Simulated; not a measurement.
# Bi2Ti2O6, r2SCAN +U: a self-consistent calculation at fixed positions

Program: an electronic-structure code (development build), plane waves with its own PAW datasets. The cell is a known structure type with other elements put in, at an estimated volume. It was generated, and needn't be a real material.

## Input

Lengths are in Å, energies in eV and positions fractional. Keys for the starting density, mixing and convergence are left out.

```yaml
crystal:
  lattice:
    - [3.90514195, 0.0, 4.03855896]
    - [0.0, 3.90514195, 0.0]
    - [3.90514195, 0.0, -4.03855896]
  atoms:
    - { symbol: Bi, position: [0.0, 0.0, 0.0] }
    - { symbol: Bi, position: [0.5, 0.0, 0.5] }
    - { symbol: Ti, position: [0.0142, 0.5, 0.4858] }
    - { symbol: Ti, position: [0.5142, 0.5, 0.9858] }
    - { symbol: O, position: [0.292, 0.5, 0.208] }
    - { symbol: O, position: [0.792, 0.5, 0.708] }
    - { symbol: O, position: [0.041, 0.0, 0.459] }
    - { symbol: O, position: [0.541, 0.0, 0.959] }
    - { symbol: O, position: [0.291, 0.5, 0.709] }
    - { symbol: O, position: [0.791, 0.5, 0.209] }
kpoints:
  mp_grid: { grid: [3, 5, 3], shift: [0.0, 0.5, 0.0] }
magnetization:
  spin_polarized: true
scf:
  occupations: { method: fermi_dirac }
hamiltonian:
  pseudopotentials: { kind: paw }
  xc: r2scan
  hubbard:
    projectors: all-electron-ortho-atomic
    sites: [{ species: Ti, l: d, u_eff: 4.94 }]
basis:
  ecutwfc: 500
```

## Result

- Free energy: -33240.1642 eV per cell, -3324.0164 eV per atom (its zero depends on the PAW datasets)
- Energy extrapolated to zero smearing: -33240.1364 eV per cell
- Valence electrons: 90
- k-points at the start of the run: 12
- Spin: collinear
- Total spin moment of the cell: about 1.9 μB

Electrons near each atom are the smooth valence density's integral over a sphere (radii in Å: Bi 1.40, Ti 1.40, O 0.95). The spheres may overlap, only waves up to 11 Å⁻¹ are summed, and the values aren't ionic charges. The spin moments are the program's own, from other spheres that don't overlap.

| Atom | Electrons | Spin moment, μB |
|---|---|---|
| Bi 1 | 12.41 | 0.05 |
| Bi 2 | 12.41 | 0.05 |
| Ti 3 | 12.13 | 0.56 |
| Ti 4 | 12.13 | 0.56 |
| O 5 | 5.78 | -0.02 |
| O 6 | 5.78 | -0.02 |
| O 7 | 5.76 | -0.01 |
| O 8 | 5.76 | -0.01 |
| O 9 | 5.76 | -0.02 |
| O 10 | 5.76 | -0.02 |

Long-wave Fourier components of the smooth valence density, as its integral over the cell times exp(-iG·r), in electrons:

| h k l | d, Å | Re | Im |
|---|---|---|---|
| 1 0 -1 | 4.039 | -6.47 | 8.12 |
| 0 1 0 | 3.905 | -7.87 | 0.00 |
| 1 0 1 | 3.905 | -7.86 | 0.00 |
| 0 0 2 | 2.807 | 20.5 | -1.96 |
| 1 1 -1 | 2.807 | 20.5 | 1.96 |
| 1 -1 -1 | 2.807 | 20.5 | 1.96 |
| 2 0 0 | 2.807 | 20.5 | 1.96 |
| 1 1 1 | 2.761 | 19.1 | 0.00 |
| 1 -1 1 | 2.761 | 19.1 | 0.00 |
| 0 1 2 | 2.280 | 18.8 | 8.85 |
| 0 1 -2 | 2.280 | 18.8 | -8.85 |
| 2 1 0 | 2.280 | 18.8 | -8.85 |
| 2 -1 0 | 2.280 | 18.8 | -8.85 |
| 2 0 -2 | 2.019 | 27.9 | -19.7 |

This state isn't known to be the ground state.
